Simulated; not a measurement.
# Be8, LDA: a self-consistent calculation at fixed positions

Program: an electronic-structure code (development build), plane waves with its own PAW datasets. The cell is strained, with displaced atoms. It was generated, and needn't be a real material.

## Input

Lengths are in Å, energies in eV and positions fractional. Keys for the starting density, mixing and convergence are left out.

```yaml
crystal:
  lattice:
    - [2.231071, -0.078856, -3.544753]
    - [-2.303434, 4.023931, 0.040672]
    - [2.336964, 0.056436, 3.611819]
  atoms:
    - { symbol: Be, position: [0.020981, 0.3404, 0.270342] }
    - { symbol: Be, position: [0.061714, 0.85268, 0.312539] }
    - { symbol: Be, position: [0.555231, 0.338141, 0.808984] }
    - { symbol: Be, position: [0.589129, 0.87278, 0.811387] }
    - { symbol: Be, position: [0.447677, 0.173627, 0.215262] }
    - { symbol: Be, position: [0.450439, 0.667062, 0.217999] }
    - { symbol: Be, position: [0.925367, 0.128435, 0.691118] }
    - { symbol: Be, position: [0.968456, 0.667663, 0.703658] }
kpoints:
  mp_grid: { grid: [5, 5, 5], shift: [0.0, 0.5, 0.0] }
magnetization:
  spin_polarized: false
scf:
  occupations: { method: cold, width: 0.0318 }
  lower_state_search: "off"
hamiltonian:
  pseudopotentials: { kind: paw }
  xc: lda
basis:
  ecutwfc: 420
```

## Result

- Free energy: -705.1526 eV per cell, -88.1441 eV per atom (its zero depends on the PAW datasets)
- Energy extrapolated to zero smearing: -705.1525 eV per cell
- Valence electrons: 16
- k-points at the start of the run: 63
- Spin: not polarised

Electrons near each atom are the smooth valence density's integral over a sphere (radii in Å: Be 1.31). The spheres may overlap, only waves up to 11 Å⁻¹ are summed, and the values aren't ionic charges.

| Atom | Electrons |
|---|---|
| Be 1 | 2.36 |
| Be 2 | 2.35 |
| Be 3 | 2.28 |
| Be 4 | 2.40 |
| Be 5 | 2.32 |
| Be 6 | 2.30 |
| Be 7 | 2.42 |
| Be 8 | 2.27 |

Long-wave Fourier components of the smooth valence density, as its integral over the cell times exp(-iG·r), in electrons:

| h k l | d, Å | Re | Im |
|---|---|---|---|
| 0 1 0 | 4.010 | 0.46 | -0.06 |
| 1 0 -1 | 3.575 | 0.39 | 0.01 |
| 0 0 1 | 3.524 | -0.01 | -0.11 |
| 0 1 -1 | 3.493 | -0.05 | -0.58 |
| 1 -1 0 | 3.471 | -0.13 | -0.04 |
| 1 0 0 | 3.395 | 0.10 | 0.36 |
| 1 -1 -1 | 2.720 | -0.04 | 0.04 |
| 1 1 -1 | 2.620 | 0.29 | 0.02 |
| 1 -1 1 | 2.283 | -0.08 | 0.08 |
| 0 1 1 | 2.217 | -0.07 | 0.02 |
| 1 -2 0 | 2.216 | 0.11 | 0.04 |
| 0 2 -1 | 2.194 | -0.07 | -0.09 |
| 1 1 0 | 2.157 | 0.08 | 0.13 |
| 1 0 -2 | 2.082 | 0.01 | 0.08 |

This state isn't known to be the ground state.
